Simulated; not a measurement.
# Ni4N2, PBE: a self-consistent calculation at fixed positions

Program: an electronic-structure code (development build), plane waves with its own PAW datasets. The cell is a known structure type with other elements put in, at an estimated volume. It was generated, and needn't be a real material.

## Input

Lengths are in Å, energies in eV and positions fractional. Keys for the starting density, mixing and convergence are left out.

```yaml
crystal:
  lattice:
    - [4.55930152, 0.0, 0.0]
    - [0.0, 4.55930152, 0.0]
    - [0.0, 0.0, 2.79742677]
  atoms:
    - { symbol: Ni, position: [0.296, 0.296, 0.0], spin: 2.0 }
    - { symbol: Ni, position: [0.204, 0.796, 0.5], spin: 2.0 }
    - { symbol: Ni, position: [0.704, 0.704, 0.0], spin: 2.0 }
    - { symbol: Ni, position: [0.796, 0.204, 0.5], spin: 2.0 }
    - { symbol: "N", position: [0.0, 0.0, 0.0], spin: 0.0 }
    - { symbol: "N", position: [0.5, 0.5, 0.5], spin: 0.0 }
kpoints:
  mp_grid: { grid: [4, 4, 6], shift: [0.0, 0.0, 0.0] }
magnetization:
  spin_polarized: true
scf:
  occupations: { method: methfessel_paxton, width: 0.0862 }
hamiltonian:
  pseudopotentials: { kind: paw }
  xc: pbe
basis:
  ecutwfc: 420
```

## Result

- Free energy: -24125.3380 eV per cell, -4020.8897 eV per atom (its zero depends on the PAW datasets)
- Energy extrapolated to zero smearing: -24125.3371 eV per cell
- Valence electrons: 82
- k-points at the start of the run: 24
- Spin: collinear, with every site's spin moment under 0.01 μB

Electrons near each atom are the smooth valence density's integral over a sphere (radii in Å: Ni 1.38, N 1.02). The spheres may overlap, only waves up to 11 Å⁻¹ are summed, and the values aren't ionic charges.

| Atom | Electrons |
|---|---|
| Ni 1 | 18.29 |
| Ni 2 | 18.29 |
| Ni 3 | 18.29 |
| Ni 4 | 18.29 |
| N 5 | 5.08 |
| N 6 | 5.08 |

Long-wave Fourier components of the smooth valence density, as its integral over the cell times exp(-iG·r), in electrons:

| h k l | d, Å | Re | Im |
|---|---|---|---|
| 1 1 0 | 3.224 | 11.4 | 0.00 |
| 1 -1 0 | 3.224 | 11.4 | 0.00 |
| 0 1 1 | 2.384 | -8.30 | 0.00 |
| 0 1 -1 | 2.384 | -8.30 | 0.00 |
| 1 0 1 | 2.384 | -8.30 | 0.00 |
| 1 0 -1 | 2.384 | -8.30 | 0.00 |
| 0 2 0 | 2.280 | -33.7 | 0.00 |
| 2 0 0 | 2.280 | -33.7 | 0.00 |
| 1 1 1 | 2.113 | -40.3 | 0.00 |
| 1 1 -1 | 2.113 | -40.3 | 0.00 |
| 1 -1 1 | 2.113 | 40.3 | 0.00 |
| 1 -1 -1 | 2.113 | 40.3 | 0.00 |
| 1 2 0 | 2.039 | 22.4 | 0.00 |
| 1 -2 0 | 2.039 | -22.4 | 0.00 |

This state isn't known to be the ground state.
